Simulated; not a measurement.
# Ru3V, PBE: a self-consistent calculation at fixed positions

Program: an electronic-structure code (development build), plane waves with its own PAW datasets. The cell is disordered. It was generated, and needn't be a real material.

## Input

Lengths are in Å, energies in eV and positions fractional. Keys for the starting density, mixing and convergence are left out.

```yaml
crystal:
  lattice:
    - [3.304398, -0.17755, -0.0175]
    - [0.345611, 3.8738, -0.510822]
    - [-0.02345, -0.159927, 4.312857]
  atoms:
    - { symbol: Ru, position: [0.113601, 0.009926, 0.589317] }
    - { symbol: Ru, position: [0.734652, 0.544293, 0.728092] }
    - { symbol: Ru, position: [0.778678, 0.074234, 0.095919] }
    - { symbol: V, position: [0.258305, 0.539889, 0.156141] }
kpoints:
  mp_grid: { grid: [5, 5, 4], shift: [0.0, 0.0, 0.5] }
magnetization:
  spin_polarized: false
scf:
  occupations: { method: fermi_dirac }
  lower_state_search: "off"
hamiltonian:
  pseudopotentials: { kind: paw }
  xc: pbe
basis:
  ecutwfc: 420
```

## Result

- Free energy: -20546.8946 eV per cell, -5136.7236 eV per atom (its zero depends on the PAW datasets)
- Energy extrapolated to zero smearing: -20546.8274 eV per cell
- Valence electrons: 61
- k-points at the start of the run: 50
- Spin: not polarised

Electrons near each atom are the smooth valence density's integral over a sphere (radii in Å: Ru 1.40, V 1.40). The spheres may overlap, only waves up to 11 Å⁻¹ are summed, and the values aren't ionic charges.

| Atom | Electrons |
|---|---|
| Ru 1 | 15.61 |
| Ru 2 | 15.66 |
| Ru 3 | 15.68 |
| V 4 | 12.72 |

Long-wave Fourier components of the smooth valence density, as its integral over the cell times exp(-iG·r), in electrons:

| h k l | d, Å | Re | Im |
|---|---|---|---|
| 0 0 1 | 4.255 | 3.73 | 3.25 |
| 0 1 0 | 3.865 | 1.37 | -0.34 |
| 1 0 0 | 3.307 | 8.36 | 4.97 |
| 0 1 -1 | 3.133 | -1.25 | -0.01 |
| 0 1 1 | 2.649 | -6.59 | -3.87 |
| 1 0 -1 | 2.615 | 2.63 | 4.10 |
| 1 0 1 | 2.608 | -11.1 | 8.18 |
| 1 1 0 | 2.557 | 11.5 | -0.24 |
| 1 -1 0 | 2.471 | 5.52 | 2.45 |
| 1 1 -1 | 2.310 | -17.6 | 16.1 |
| 1 -1 1 | 2.241 | 10.3 | 20.9 |
| 0 0 2 | 2.128 | -3.36 | -19.0 |
| 1 1 1 | 2.090 | 16.3 | 9.31 |
| 1 -1 -1 | 2.046 | -21.6 | 5.11 |

This state isn't known to be the ground state.
